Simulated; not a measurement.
# F6Rb2KCr, a composed functional: a self-consistent calculation at fixed positions

Program: an electronic-structure code (development build), plane waves with its own PAW datasets. The cell is a slab in vacuum. It was generated, and needn't be a real material.

## Input

Lengths are in Å, energies in eV and positions fractional. Keys for the starting density, mixing and convergence are left out.

```yaml
crystal:
  lattice:
    - [6.223098, 0.0, 0.0]
    - [-0.008446, 6.236693, 0.0]
    - [0.0, 0.0, 19.54480631]
  atoms:
    - { symbol: F, position: [0.094374, 0.118981, 0.43489815] }
    - { symbol: F, position: [0.815881, 0.410709, 0.55715446] }
    - { symbol: F, position: [0.605497, 0.623922, 0.46757191] }
    - { symbol: F, position: [0.379668, 0.828568, 0.56178942] }
    - { symbol: F, position: [0.820739, 0.823577, 0.56288156] }
    - { symbol: F, position: [0.408298, 0.381067, 0.56510186] }
    - { symbol: Rb, position: [0.591221, 0.09438, 0.4430236] }
    - { symbol: Rb, position: [0.096291, 0.63102, 0.44587254] }
    - { symbol: K, position: [0.127278, 0.109525, 0.55918922] }
    - { symbol: Cr, position: [0.581699, 0.617083, 0.56486603] }
kpoints:
  mp_grid: { grid: [3, 3, 1], shift: [0.5, 0.5, 0.0] }
magnetization:
  spin_polarized: true
scf:
  occupations: { method: fermi_dirac, width: 0.1405 }
hamiltonian:
  pseudopotentials: { kind: paw }
  xc: { exchange: r2scan, correlation: pbe }
efield:
  axis: 3
  dipole_correction: true
basis:
  ecutwfc: 500
```

## Result

- Free energy: -16349.5687 eV per cell, -1634.9569 eV per atom (its zero depends on the PAW datasets)
- Energy extrapolated to zero smearing: -16349.5682 eV per cell
- Valence electrons: 83
- k-points at the start of the run: 5
- Spin: collinear
- Total spin moment of the cell: about 3.0 μB

Electrons near each atom are the smooth valence density's integral over a sphere (radii in Å: F 0.96, Rb 1.40, K 1.40, Cr 1.40). The spheres may overlap, only waves up to 11 Å⁻¹ are summed, and the values aren't ionic charges. The spin moments are the program's own, from other spheres that don't overlap.

| Atom | Electrons | Spin moment, μB |
|---|---|---|
| F 1 | 6.71 | 0.00 |
| F 2 | 6.75 | 0.01 |
| F 3 | 6.75 | -0.01 |
| F 4 | 6.80 | 0.04 |
| F 5 | 6.75 | 0.01 |
| F 6 | 6.79 | 0.03 |
| Rb 7 | 7.45 | 0.00 |
| Rb 8 | 7.45 | 0.00 |
| K 9 | 7.92 | 0.00 |
| Cr 10 | 14.15 | 2.32 |

Long-wave Fourier components of the smooth valence density, as its integral over the cell times exp(-iG·r), in electrons:

| h k l | d, Å | Re | Im |
|---|---|---|---|
| 0 0 1 | 19.545 | -76.6 | 9.14 |
| 0 0 2 | 9.772 | 58.8 | -16.4 |
| 0 0 3 | 6.515 | -33.8 | 20.4 |
| 0 1 0 | 6.237 | -6.31 | 8.43 |
| 1 0 0 | 6.223 | -9.89 | 4.74 |
| 0 1 1 | 5.941 | 2.56 | -12.5 |
| 0 1 -1 | 5.941 | 9.64 | -3.46 |
| 1 0 1 | 5.930 | 6.80 | -9.96 |
| 1 0 -1 | 5.930 | 11.7 | 0.71 |
| 0 1 2 | 5.257 | 0.75 | 14.8 |
| 0 1 -2 | 5.257 | -11.7 | -1.23 |
| 1 0 2 | 5.249 | -3.11 | 13.7 |
| 1 0 -2 | 5.249 | -11.9 | -5.16 |
| 0 0 4 | 4.886 | 6.72 | -20.5 |

This state isn't known to be the ground state.
